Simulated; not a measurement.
# Se4Ag2Cu2, PBE: a self-consistent calculation at fixed positions

Program: an electronic-structure code (development build), plane waves with its own PAW datasets. The cell is a known structure type with other elements put in, then strained and with its atoms displaced. It was generated, and needn't be a real material.

## Input

Lengths are in Å, energies in eV and positions fractional. Keys for the starting density, mixing and convergence are left out.

```yaml
crystal:
  lattice:
    - [0.003086, 5.636311, -0.135593]
    - [5.692987, 0.003086, 0.036737]
    - [2.811504, 2.954538, -5.591135]
  atoms:
    - { symbol: Se, position: [0.352636, 0.331133, 0.751735] }
    - { symbol: Se, position: [0.630039, 0.141045, 0.249355] }
    - { symbol: Se, position: [0.882026, 0.87662, 0.771682] }
    - { symbol: Se, position: [0.114066, 0.633292, 0.253318] }
    - { symbol: Ag, position: [0.524706, 0.490008, 0.997307] }
    - { symbol: Ag, position: [0.234316, 0.728375, 0.506457] }
    - { symbol: Cu, position: [0.006215, 0.994945, 0.002248] }
    - { symbol: Cu, position: [0.761412, 0.252439, 0.520439] }
kpoints:
  mp_grid: { grid: [4, 4, 3], shift: [0.5, 0.0, 0.5] }
magnetization:
  spin_polarized: false
scf:
  occupations: { method: fermi_dirac }
  lower_state_search: "off"
hamiltonian:
  pseudopotentials: { kind: paw }
  xc: pbe
basis:
  ecutwfc: 420
```

## Result

- Free energy: -50307.3079 eV per cell, -6288.4135 eV per atom (its zero depends on the PAW datasets)
- Energy extrapolated to zero smearing: -50307.2055 eV per cell
- Valence electrons: 140
- k-points at the start of the run: 24
- Spin: not polarised

Electrons near each atom are the smooth valence density's integral over a sphere (radii in Å: Se 1.40, Ag 1.40, Cu 1.40). The spheres may overlap, only waves up to 11 Å⁻¹ are summed, and the values aren't ionic charges.

| Atom | Electrons |
|---|---|
| Se 1 | 15.18 |
| Se 2 | 15.07 |
| Se 3 | 15.16 |
| Se 4 | 15.13 |
| Ag 5 | 18.23 |
| Ag 6 | 18.25 |
| Cu 7 | 18.83 |
| Cu 8 | 18.54 |

Long-wave Fourier components of the smooth valence density, as its integral over the cell times exp(-iG·r), in electrons:

| h k l | d, Å | Re | Im |
|---|---|---|---|
| 0 0 1 | 5.537 | 1.98 | 2.79 |
| 1 0 1 | 5.121 | 0.48 | 2.99 |
| 0 1 0 | 5.090 | 1.03 | -4.31 |
| 0 1 1 | 5.036 | 8.42 | 4.22 |
| 1 0 0 | 4.924 | 6.68 | 2.06 |
| 1 1 1 | 4.007 | 1.74 | -5.15 |
| 1 -1 0 | 4.000 | -0.37 | -7.43 |
| 1 -1 1 | 3.312 | 58.1 | 37.9 |
| 1 1 2 | 3.285 | 54.8 | -48.6 |
| 1 1 0 | 3.208 | 53.1 | 44.5 |
| 1 -1 -1 | 3.178 | 57.6 | -47.4 |
| 1 0 2 | 3.158 | 3.42 | 4.96 |
| 0 1 -1 | 3.116 | 1.99 | -0.12 |
| 0 1 2 | 3.079 | -6.83 | 1.69 |

This state isn't known to be the ground state.
